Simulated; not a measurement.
# S4Br4Sb4, r2SCAN: a self-consistent calculation at fixed positions

Program: an electronic-structure code (development build), plane waves with its own PAW datasets. The cell is a known structure type with other elements put in, at an estimated volume, with no exact symmetry. It was generated, and needn't be a real material.

## Input

Lengths are in Å, energies in eV and positions fractional. Keys for the starting density, mixing and convergence are left out.

```yaml
crystal:
  lattice:
    - [8.38544342, 0.00040809, -0.00047273]
    - [0.00048284, 9.91115096, -0.00197175]
    - [-0.00022728, -0.00080304, 4.0379991]
  atoms:
    - { symbol: S, position: [0.832686, 0.101602, 0.282497] }
    - { symbol: S, position: [0.18145, 0.938672, 0.754777] }
    - { symbol: S, position: [0.331173, 0.412249, 0.235808] }
    - { symbol: S, position: [0.685076, 0.594048, 0.726006] }
    - { symbol: Br, position: [0.501344, 0.839215, 0.211047] }
    - { symbol: Br, position: [0.484066, 0.176186, 0.722839] }
    - { symbol: Br, position: [0.02571, 0.643826, 0.288597] }
    - { symbol: Br, position: [0.992782, 0.346003, 0.731173] }
    - { symbol: Sb, position: [0.106626, 0.134278, 0.290488] }
    - { symbol: Sb, position: [0.861623, 0.843414, 0.778479] }
    - { symbol: Sb, position: [0.632592, 0.325699, 0.279454] }
    - { symbol: Sb, position: [0.383722, 0.666175, 0.768024] }
kpoints:
  mp_grid: { grid: [2, 2, 5], shift: [0.5, 0.5, 0.0] }
magnetization:
  spin_polarized: false
scf:
  occupations: { method: fermi_dirac }
  lower_state_search: "off"
hamiltonian:
  pseudopotentials: { kind: paw }
  xc: r2scan
basis:
  ecutwfc: 500
```

## Result

- Free energy: -40792.7755 eV per cell, -3399.3980 eV per atom (its zero depends on the PAW datasets)
- Energy extrapolated to zero smearing: -40792.7653 eV per cell
- Valence electrons: 112
- k-points at the start of the run: 10
- Spin: not polarised

Electrons near each atom are the smooth valence density's integral over a sphere (radii in Å: S 1.32, Br 1.40, Sb 1.40). The spheres may overlap, only waves up to 11 Å⁻¹ are summed, and the values aren't ionic charges.

| Atom | Electrons |
|---|---|
| S 1 | 5.32 |
| S 2 | 5.13 |
| S 3 | 5.08 |
| S 4 | 5.13 |
| Br 5 | 6.07 |
| Br 6 | 6.07 |
| Br 7 | 5.95 |
| Br 8 | 6.02 |
| Sb 9 | 12.89 |
| Sb 10 | 12.61 |
| Sb 11 | 12.74 |
| Sb 12 | 12.73 |

Long-wave Fourier components of the smooth valence density, as the integral over the cell of the density times exp(-iG·r), in electrons:

| h k l | d, Å | Re | Im |
|---|---|---|---|
| 0 1 0 | 9.911 | 2.41 | -0.77 |
| 1 0 0 | 8.385 | 0.34 | 1.61 |
| 1 1 0 | 6.402 | 16.9 | -2.40 |
| 1 -1 0 | 6.401 | 13.9 | 1.29 |
| 0 2 0 | 4.956 | -18.4 | -2.50 |
| 1 2 0 | 4.266 | -9.37 | -7.44 |
| 1 -2 0 | 4.266 | 22.9 | -2.38 |
| 2 0 0 | 4.193 | 8.76 | 0.79 |
| 0 0 1 | 4.038 | -3.65 | 0.45 |
| 2 1 0 | 3.862 | -26.1 | -3.11 |
| 2 -1 0 | 3.861 | 25.6 | 0.84 |
| 0 1 -1 | 3.740 | 27.8 | 8.18 |
| 0 1 1 | 3.739 | -27.2 | 6.05 |
| 1 0 -1 | 3.638 | -2.30 | 1.44 |

This state isn't known to be the ground state.
